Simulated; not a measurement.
# Nd4Bi4, a composed functional: a self-consistent calculation at fixed positions

Program: an electronic-structure code (development build), plane waves with its own PAW datasets. The cell is disordered. It was generated, and needn't be a real material.

## Input

Lengths are in Å, energies in eV and positions fractional. Keys for the starting density, mixing and convergence are left out.

```yaml
crystal:
  lattice:
    - [7.484729, -1.322992, -0.378463]
    - [0.379818, 5.581487, -0.038992]
    - [0.065143, 0.027948, 7.010344]
  atoms:
    - { symbol: Nd, position: [0.441398, 0.103191, 0.565519] }
    - { symbol: Nd, position: [0.22314, 0.162667, 0.015435] }
    - { symbol: Nd, position: [0.907455, 0.130654, 0.400059] }
    - { symbol: Nd, position: [0.071904, 0.655918, 0.694276] }
    - { symbol: Bi, position: [0.880422, 0.592966, 0.107073] }
    - { symbol: Bi, position: [0.630231, 0.62902, 0.420229] }
    - { symbol: Bi, position: [0.5421, 0.573186, 0.862833] }
    - { symbol: Bi, position: [0.255878, 0.666757, 0.272492] }
kpoints:
  mp_grid: { grid: [3, 3, 3], shift: [0.5, 0.5, 0.5] }
magnetization:
  spin_polarized: false
scf:
  occupations: { method: fermi_dirac }
  lower_state_search: "off"
hamiltonian:
  pseudopotentials: { kind: paw }
  xc: { exchange: { rpbe: 0.79, rpw86: 0.21 }, correlation: pbesol }
basis:
  ecutwfc: 420
```

## Result

- Free energy: -79220.5629 eV per cell, -9902.5704 eV per atom (its zero depends on the PAW datasets)
- Energy extrapolated to zero smearing: -79219.2612 eV per cell
- Valence electrons: 116
- k-points at the start of the run: 14
- Spin: not polarised

Electrons near each atom are the smooth valence density's integral over a sphere (radii in Å: Nd 1.40, Bi 1.40). The spheres may overlap, only waves up to 11 Å⁻¹ are summed, and the values aren't ionic charges.

| Atom | Electrons |
|---|---|
| Nd 1 | 11.53 |
| Nd 2 | 11.52 |
| Nd 3 | 11.52 |
| Nd 4 | 11.53 |
| Bi 5 | 12.97 |
| Bi 6 | 12.96 |
| Bi 7 | 12.89 |
| Bi 8 | 12.98 |

Long-wave Fourier components of the smooth valence density, as its integral over the cell times exp(-iG·r), in electrons:

| h k l | d, Å | Re | Im |
|---|---|---|---|
| 1 0 0 | 7.560 | -1.02 | -5.95 |
| 0 0 1 | 7.005 | -7.26 | -9.68 |
| 0 1 0 | 5.563 | -20.0 | 16.9 |
| 1 0 -1 | 5.249 | 3.55 | 2.80 |
| 1 0 1 | 5.035 | 9.98 | -17.3 |
| 1 -1 0 | 4.727 | 7.35 | -10.2 |
| 0 1 -1 | 4.371 | -14.8 | -1.38 |
| 0 1 1 | 4.342 | -8.09 | 0.83 |
| 1 1 0 | 4.269 | -1.79 | -11.2 |
| 1 -1 -1 | 3.956 | 1.06 | -11.1 |
| 1 -1 1 | 3.882 | 19.7 | -6.50 |
| 2 0 0 | 3.780 | 5.37 | -0.38 |
| 1 1 -1 | 3.693 | -1.92 | -1.12 |
| 1 1 1 | 3.599 | -14.5 | -10.9 |

This state isn't known to be the ground state.
